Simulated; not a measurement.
# F3RbCo, a composed functional: a self-consistent calculation at fixed positions

Program: an electronic-structure code (development build), plane waves with its own PAW datasets. The cell is disordered. It was generated, and needn't be a real material.

## Input

Lengths are in Å, energies in eV and positions fractional. Keys for the starting density, mixing and convergence are left out.

```yaml
crystal:
  lattice:
    - [4.478251, 0.722617, -0.82583]
    - [0.01403, 4.502927, 0.356012]
    - [-0.318074, -0.400093, 4.038178]
  atoms:
    - { symbol: F, position: [0.339163, 0.726471, 0.688556] }
    - { symbol: F, position: [0.343951, 0.620645, 0.120601] }
    - { symbol: F, position: [0.315455, 0.255975, 0.170037] }
    - { symbol: Rb, position: [0.762988, 0.100263, 0.754579] }
    - { symbol: Co, position: [0.978391, 0.563362, 0.326247] }
kpoints:
  mp_grid: { grid: [4, 4, 5], shift: [0.5, 0.0, 0.0] }
magnetization:
  spin_polarized: false
scf:
  occupations: { method: fermi_dirac }
  lower_state_search: "off"
hamiltonian:
  pseudopotentials: { kind: paw }
  xc: { exchange: pbe, correlation: none }
basis:
  ecutwfc: 420
```

## Result

- Free energy: -10702.4124 eV per cell, -2140.4825 eV per atom (its zero depends on the PAW datasets)
- Energy extrapolated to zero smearing: -10702.2401 eV per cell
- Valence electrons: 47
- k-points at the start of the run: 40
- Spin: not polarised

Electrons near each atom are the smooth valence density's integral over a sphere (radii in Å: F 0.96, Rb 1.40, Co 1.39). The spheres may overlap, only waves up to 11 Å⁻¹ are summed, and the values aren't ionic charges.

| Atom | Electrons |
|---|---|
| F 1 | 6.62 |
| F 2 | 6.61 |
| F 3 | 6.65 |
| Rb 4 | 7.50 |
| Co 5 | 16.03 |

Long-wave Fourier components of the smooth valence density, as its integral over the cell times exp(-iG·r), in electrons:

| h k l | d, Å | Re | Im |
|---|---|---|---|
| 0 1 0 | 4.468 | -14.1 | 6.31 |
| 1 0 0 | 4.394 | 5.43 | -8.51 |
| 0 0 1 | 3.920 | -1.27 | -10.7 |
| 1 0 -1 | 3.417 | -1.66 | 5.07 |
| 1 1 0 | 3.388 | -3.98 | 8.42 |
| 0 1 1 | 2.976 | 2.36 | 11.3 |
| 1 -1 0 | 2.928 | -12.8 | 3.85 |
| 0 1 -1 | 2.918 | 3.26 | -19.6 |
| 1 1 -1 | 2.849 | 0.46 | -16.8 |
| 1 0 1 | 2.598 | -12.1 | -13.0 |
| 1 -1 -1 | 2.597 | 17.1 | 4.04 |
| 1 1 1 | 2.349 | 9.07 | 16.9 |
| 0 2 0 | 2.234 | -0.39 | -15.2 |
| 2 0 0 | 2.197 | 1.45 | 14.3 |

This state isn't known to be the ground state.
